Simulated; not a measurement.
# NiTiF6, r2SCAN +U: a self-consistent calculation at fixed positions

Program: an electronic-structure code (development build), plane waves with its own PAW datasets. The cell is a known structure type with other elements put in, at an estimated volume. It was generated, and needn't be a real material.

## Input

Lengths are in Å, energies in eV and positions fractional. Keys for the starting density, mixing and convergence are left out.

```yaml
crystal:
  lattice:
    - [2.49344844, 4.31877617, 0.0]
    - [-2.49344844, 4.31877617, 0.0]
    - [-2.49344844, 1.43958903, 4.44065097]
  atoms:
    - { symbol: Ni, position: [0.5, 0.0, 0.5] }
    - { symbol: Ti, position: [0.0, 0.0, 0.0] }
    - { symbol: F, position: [0.421, 0.56, 0.249] }
    - { symbol: F, position: [0.019, 0.172, 0.249] }
    - { symbol: F, position: [0.809, 0.77, 0.249] }
    - { symbol: F, position: [0.579, 0.44, 0.751] }
    - { symbol: F, position: [0.981, 0.828, 0.751] }
    - { symbol: F, position: [0.191, 0.23, 0.751] }
kpoints:
  mp_grid: { grid: [5, 5, 4], shift: [0.0, 0.0, 0.5] }
magnetization:
  spin_polarized: true
scf:
  occupations: { method: fermi_dirac, width: 0.1234 }
hamiltonian:
  pseudopotentials: { kind: paw }
  xc: r2scan
  hubbard:
    projectors: all-electron-ortho-atomic
    sites:
      - { species: Ni, l: d, u_eff: 5.59 }
      - { species: Ti, l: d, u_eff: 3.74 }
basis:
  ecutwfc: 500
```

## Result

- Free energy: -13210.7480 eV per cell, -1651.3435 eV per atom (its zero depends on the PAW datasets)
- Energy extrapolated to zero smearing: -13210.7480 eV per cell
- Valence electrons: 72
- k-points at the start of the run: 50
- Spin: collinear
- Total spin moment of the cell: about 2.0 μB

Electrons near each atom are the smooth valence density's integral over a sphere (radii in Å: Ni 1.38, Ti 1.40, F 0.96). The spheres may overlap, only waves up to 11 Å⁻¹ are summed, and the values aren't ionic charges. The spin moments are the program's own, from other spheres that don't overlap.

| Atom | Electrons | Spin moment, μB |
|---|---|---|
| Ni 1 | 16.49 | 1.86 |
| Ti 2 | 11.90 | 0.00 |
| F 3 | 6.74 | 0.01 |
| F 4 | 6.74 | 0.01 |
| F 5 | 6.74 | 0.01 |
| F 6 | 6.74 | 0.01 |
| F 7 | 6.74 | 0.01 |
| F 8 | 6.74 | 0.01 |

Long-wave Fourier components of the smooth valence density, as its integral over the cell times exp(-iG·r), in electrons:

| h k l | d, Å | Re | Im |
|---|---|---|---|
| 0 0 1 | 4.441 | -6.12 | 0.00 |
| 1 0 0 | 4.108 | -0.45 | 0.00 |
| 0 1 1 | 4.108 | -0.45 | 0.00 |
| 1 1 0 | 4.108 | -0.45 | 0.00 |
| 1 1 1 | 3.624 | 18.1 | 0.00 |
| 0 1 0 | 3.624 | 18.1 | 0.00 |
| 1 0 -1 | 3.624 | 18.1 | 0.00 |
| 1 0 1 | 2.637 | 22.2 | 0.00 |
| 1 1 -1 | 2.637 | 22.2 | 0.00 |
| 0 1 2 | 2.637 | 22.2 | 0.00 |
| 1 -1 -1 | 2.493 | 5.13 | 0.00 |
| 2 1 0 | 2.493 | 5.13 | 0.00 |
| 1 2 1 | 2.493 | 5.13 | 0.00 |
| 0 1 -1 | 2.268 | -10.4 | 0.00 |

This state isn't known to be the ground state.
